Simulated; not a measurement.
# OsF6Cs, a composed functional: a self-consistent calculation at fixed positions

Program: an electronic-structure code (development build), plane waves with its own PAW datasets. The cell is a known structure type with other elements put in, at an estimated volume. It was generated, and needn't be a real material.

## Input

Lengths are in Å, energies in eV and positions fractional. Keys for the starting density, mixing and convergence are left out.

```yaml
crystal:
  lattice:
    - [5.091172, 0.0, 0.0]
    - [-0.63633, 5.051246, 0.0]
    - [-0.63633, -0.721516, 4.999457]
  atoms:
    - { symbol: Os, position: [0.0, 0.0, 0.0] }
    - { symbol: F, position: [0.717, 0.789, 0.103] }
    - { symbol: F, position: [0.103, 0.717, 0.789] }
    - { symbol: F, position: [0.789, 0.103, 0.717] }
    - { symbol: F, position: [0.283, 0.211, 0.897] }
    - { symbol: F, position: [0.897, 0.283, 0.211] }
    - { symbol: F, position: [0.211, 0.897, 0.283] }
    - { symbol: Cs, position: [0.5, 0.5, 0.5] }
kpoints:
  mp_grid: { grid: [2, 2, 2], shift: [0, 0, 0] }
magnetization:
  spin_polarized: false
scf:
  occupations: { method: fermi_dirac }
hamiltonian:
  pseudopotentials: { kind: paw }
  xc:
    exchange: hjs_pbesol
    correlation: pbesol
    exx: { coeff: 0.333, omega: 0.228 }
basis:
  ecutwfc: 420
```

## Result

The hybrid ran on the mesh above. Its free energy and density were then corrected to a 4×4×4 mesh, by adding the change that a PBEsol run showed between the two meshes.

- Free energy: -21740.1737 eV per cell, -2717.5217 eV per atom (its zero depends on the PAW datasets)
- Valence electrons: 67
- k-points at the start of the run: 4
- Spin: not polarised

Electrons near each atom are the smooth valence density's integral over a sphere (radii in Å: Os 1.40, F 0.96, Cs 1.40). The spheres may overlap, only waves up to 11 Å⁻¹ are summed, and the values aren't ionic charges.

| Atom | Electrons |
|---|---|
| Os 1 | 16.09 |
| F 2 | 6.79 |
| F 3 | 6.79 |
| F 4 | 6.79 |
| F 5 | 6.79 |
| F 6 | 6.79 |
| F 7 | 6.79 |
| Cs 8 | 6.71 |

Long-wave Fourier components of the smooth valence density, as its integral over the cell times exp(-iG·r), in electrons:

| h k l | d, Å | Re | Im |
|---|---|---|---|
| 0 0 1 | 5.000 | 17.2 | 0.00 |
| 0 1 0 | 5.000 | 17.2 | 0.00 |
| 1 0 0 | 5.000 | 17.2 | 0.00 |
| 0 1 -1 | 3.818 | 12.1 | 0.00 |
| 1 0 -1 | 3.818 | 12.1 | 0.00 |
| 1 -1 0 | 3.818 | 12.1 | 0.00 |
| 1 0 1 | 3.307 | 15.4 | 0.00 |
| 1 1 0 | 3.307 | 15.4 | 0.00 |
| 0 1 1 | 3.307 | 15.4 | 0.00 |
| 1 1 -1 | 3.034 | 12.5 | 0.00 |
| 1 -1 1 | 3.034 | 12.5 | 0.00 |
| 1 -1 -1 | 3.034 | 12.5 | 0.00 |
| 1 1 1 | 2.546 | -17.8 | 0.00 |
| 0 0 2 | 2.500 | -5.92 | 0.00 |

This state isn't known to be the ground state.
